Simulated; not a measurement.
# HgMo4, PBE: a self-consistent calculation at fixed positions

Program: an electronic-structure code (development build), plane waves with its own PAW datasets. The cell is a crystal's, with a point defect. It was generated, and needn't be a real material.

## Input

Lengths are in Å, energies in eV and positions fractional. Keys for the starting density, mixing and convergence are left out.

```yaml
crystal:
  lattice:
    - [-2.968255, 0.008095, 3.008565]
    - [2.922334, -0.012631, 2.962644]
    - [-0.020727, 5.998504, -0.004536]
  atoms:
    - { symbol: Hg, position: [0.013254, 0.992464, 0.016573] }
    - { symbol: Mo, position: [0.964344, 0.524214, 0.232341] }
    - { symbol: Mo, position: [0.510346, 0.008934, 0.7481] }
    - { symbol: Mo, position: [0.053627, 0.494876, 0.758941] }
    - { symbol: Mo, position: [0.479674, 0.011705, 0.263475] }
kpoints:
  mp_grid: { grid: [4, 4, 3], shift: [0.5, 0.5, 0.5] }
magnetization:
  spin_polarized: false
scf:
  occupations: { method: gaussian, width: 0.0573 }
  lower_state_search: "off"
hamiltonian:
  pseudopotentials: { kind: paw }
  xc: pbe
basis:
  ecutwfc: 420
```

## Result

- Free energy: -33626.8343 eV per cell, -6725.3669 eV per atom (its zero depends on the PAW datasets)
- Energy extrapolated to zero smearing: -33626.8256 eV per cell
- Valence electrons: 76
- k-points at the start of the run: 24
- Spin: not polarised

Electrons near each atom are the smooth valence density's integral over a sphere (radii in Å: Hg 1.40, Mo 1.40). The spheres may overlap, only waves up to 11 Å⁻¹ are summed, and the values aren't ionic charges.

| Atom | Electrons |
|---|---|
| Hg 1 | 19.53 |
| Mo 2 | 12.66 |
| Mo 3 | 12.45 |
| Mo 4 | 12.50 |
| Mo 5 | 12.51 |

Long-wave Fourier components of the smooth valence density, as its integral over the cell times exp(-iG·r), in electrons:

| h k l | d, Å | Re | Im |
|---|---|---|---|
| 0 0 1 | 5.998 | 18.2 | -1.72 |
| 1 0 0 | 4.226 | 14.7 | -3.06 |
| 0 1 0 | 4.161 | 15.4 | 0.63 |
| 1 0 1 | 3.461 | 19.1 | -2.77 |
| 1 0 -1 | 3.448 | 12.9 | 0.76 |
| 0 1 -1 | 3.429 | 9.74 | 2.36 |
| 0 1 1 | 3.409 | 12.8 | -0.68 |
| 0 0 2 | 2.999 | -18.0 | -2.30 |
| 1 1 0 | 2.985 | -17.6 | 1.80 |
| 1 -1 0 | 2.945 | -16.6 | -3.10 |
| 1 1 -1 | 2.674 | 14.2 | 0.57 |
| 1 1 1 | 2.671 | 6.80 | -1.17 |
| 1 -1 1 | 2.651 | 4.05 | -2.81 |
| 1 -1 -1 | 2.636 | 16.6 | -0.16 |

This state isn't known to be the ground state.
